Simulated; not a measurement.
# MgAlF5, a composed functional: a self-consistent calculation at fixed positions

Program: an electronic-structure code (development build), plane waves with its own PAW datasets. The cell is a known structure type with other elements put in, at an estimated volume, with no exact symmetry. It was generated, and needn't be a real material.

## Input

Lengths are in Å, energies in eV and positions fractional. Keys for the starting density, mixing and convergence are left out.

```yaml
crystal:
  lattice:
    - [-0.01250402, -0.03711511, 3.47944804]
    - [3.43250672, -2.99599341, 1.75897008]
    - [3.45906899, 3.01268095, -1.78461962]
  atoms:
    - { symbol: Mg, position: [0.033219, 0.990065, 0.026763] }
    - { symbol: Al, position: [0.980183, 0.498714, 0.49903] }
    - { symbol: F, position: [0.97593, 0.757502, 0.734026] }
    - { symbol: F, position: [0.990884, 0.265834, 0.253419] }
    - { symbol: F, position: [0.520125, 0.485453, 0.526652] }
    - { symbol: F, position: [0.727352, 0.790363, 0.201107] }
    - { symbol: F, position: [0.28074, 0.232649, 0.815839] }
kpoints:
  mp_grid: { grid: [6, 4, 4], shift: [0.0, 0.5, 0.5] }
magnetization:
  spin_polarized: false
scf:
  occupations: { method: fermi_dirac, width: 0.0292 }
  lower_state_search: "off"
hamiltonian:
  pseudopotentials: { kind: paw }
  xc: { exchange: r2scan, correlation: pbe }
basis:
  ecutwfc: 500
```

## Result

- Free energy: -6527.1429 eV per cell, -932.4490 eV per atom (its zero depends on the PAW datasets)
- Energy extrapolated to zero smearing: -6527.1429 eV per cell
- Valence electrons: 48
- k-points at the start of the run: 48
- Spin: not polarised

Electrons near each atom are the smooth valence density's integral over a sphere (radii in Å: Mg 1.40, Al 1.40, F 0.96). The spheres may overlap, only waves up to 11 Å⁻¹ are summed, and the values aren't ionic charges.

| Atom | Electrons |
|---|---|
| Mg 1 | 10.20 |
| Al 2 | 6.40 |
| F 3 | 6.91 |
| F 4 | 6.94 |
| F 5 | 6.93 |
| F 6 | 6.87 |
| F 7 | 6.87 |

Long-wave Fourier components of the smooth valence density, as its integral over the cell times exp(-iG·r), in electrons:

| h k l | d, Å | Re | Im |
|---|---|---|---|
| 0 0 1 | 4.523 | 4.25 | -0.50 |
| 0 1 0 | 4.502 | 2.53 | -0.26 |
| 0 1 1 | 3.446 | 13.6 | -2.27 |
| 1 0 -1 | 3.115 | 1.04 | -0.45 |
| 1 1 0 | 3.096 | 0.15 | -0.23 |
| 1 1 -1 | 3.034 | 9.08 | -0.42 |
| 0 1 -1 | 2.985 | 14.2 | 1.96 |
| 1 0 0 | 2.978 | 11.0 | 0.49 |
| 1 0 -2 | 2.287 | -12.3 | -0.76 |
| 1 2 0 | 2.267 | -9.23 | -0.07 |
| 0 0 2 | 2.261 | -5.68 | -3.54 |
| 1 -1 -1 | 2.257 | -7.32 | -1.64 |
| 0 2 0 | 2.251 | -6.77 | 4.16 |
| 1 1 1 | 2.249 | -10.6 | -1.17 |

This state isn't known to be the ground state.
